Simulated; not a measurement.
# Ag2CdIn, r2SCAN: a self-consistent calculation at fixed positions

Program: an electronic-structure code (development build), plane waves with its own PAW datasets. The cell is a known structure type with other elements put in, then strained and with its atoms displaced. It was generated, and needn't be a real material.

## Input

Lengths are in Å, energies in eV and positions fractional. Keys for the starting density, mixing and convergence are left out.

```yaml
crystal:
  lattice:
    - [0.012754, 3.45236, 3.346798]
    - [3.417239, 0.00328, 3.356272]
    - [3.498, 3.542595, -0.077481]
  atoms:
    - { symbol: Ag, position: [0.20656, 0.258986, 0.184721] }
    - { symbol: Ag, position: [0.690924, 0.685374, 0.827782] }
    - { symbol: Cd, position: [0.942133, 0.033321, 0.016032] }
    - { symbol: In, position: [0.421927, 0.632066, 0.533566] }
kpoints:
  mp_grid: { grid: [5, 5, 5], shift: [0.5, 0.0, 0.0] }
magnetization:
  spin_polarized: false
scf:
  occupations: { method: fermi_dirac }
  lower_state_search: "off"
hamiltonian:
  pseudopotentials: { kind: paw }
  xc: r2scan
basis:
  ecutwfc: 500
```

## Result

- Free energy: -29087.1042 eV per cell, -7271.7760 eV per atom (its zero depends on the PAW datasets)
- Energy extrapolated to zero smearing: -29087.0814 eV per cell
- Valence electrons: 71
- k-points at the start of the run: 63
- Spin: not polarised

Electrons near each atom are the smooth valence density's integral over a sphere (radii in Å: Ag 1.40, Cd 1.40, In 1.40). The spheres may overlap, only waves up to 11 Å⁻¹ are summed, and the values aren't ionic charges.

| Atom | Electrons |
|---|---|
| Ag 1 | 18.17 |
| Ag 2 | 18.17 |
| Cd 3 | 18.81 |
| In 4 | 11.56 |

Long-wave Fourier components of the smooth valence density, as its integral over the cell times exp(-iG·r), in electrons:

| h k l | d, Å | Re | Im |
|---|---|---|---|
| 0 0 1 | 4.073 | 19.7 | -0.14 |
| 1 1 1 | 3.952 | 3.28 | 3.44 |
| 0 1 0 | 3.949 | 2.37 | 2.36 |
| 1 0 0 | 3.935 | 5.09 | 0.75 |
| 1 0 1 | 3.494 | -2.23 | -0.98 |
| 0 1 1 | 3.450 | -8.56 | -15.5 |
| 1 1 0 | 3.389 | -0.93 | -13.1 |
| 1 1 2 | 2.488 | 32.1 | 2.31 |
| 0 1 -1 | 2.463 | 32.6 | -1.28 |
| 1 0 -1 | 2.441 | 32.2 | 15.6 |
| 1 -1 0 | 2.423 | 31.4 | 15.0 |
| 2 1 1 | 2.403 | 30.9 | 18.7 |
| 1 2 1 | 2.394 | 28.8 | 4.63 |
| 1 0 2 | 2.133 | -8.54 | -2.04 |

This state isn't known to be the ground state.
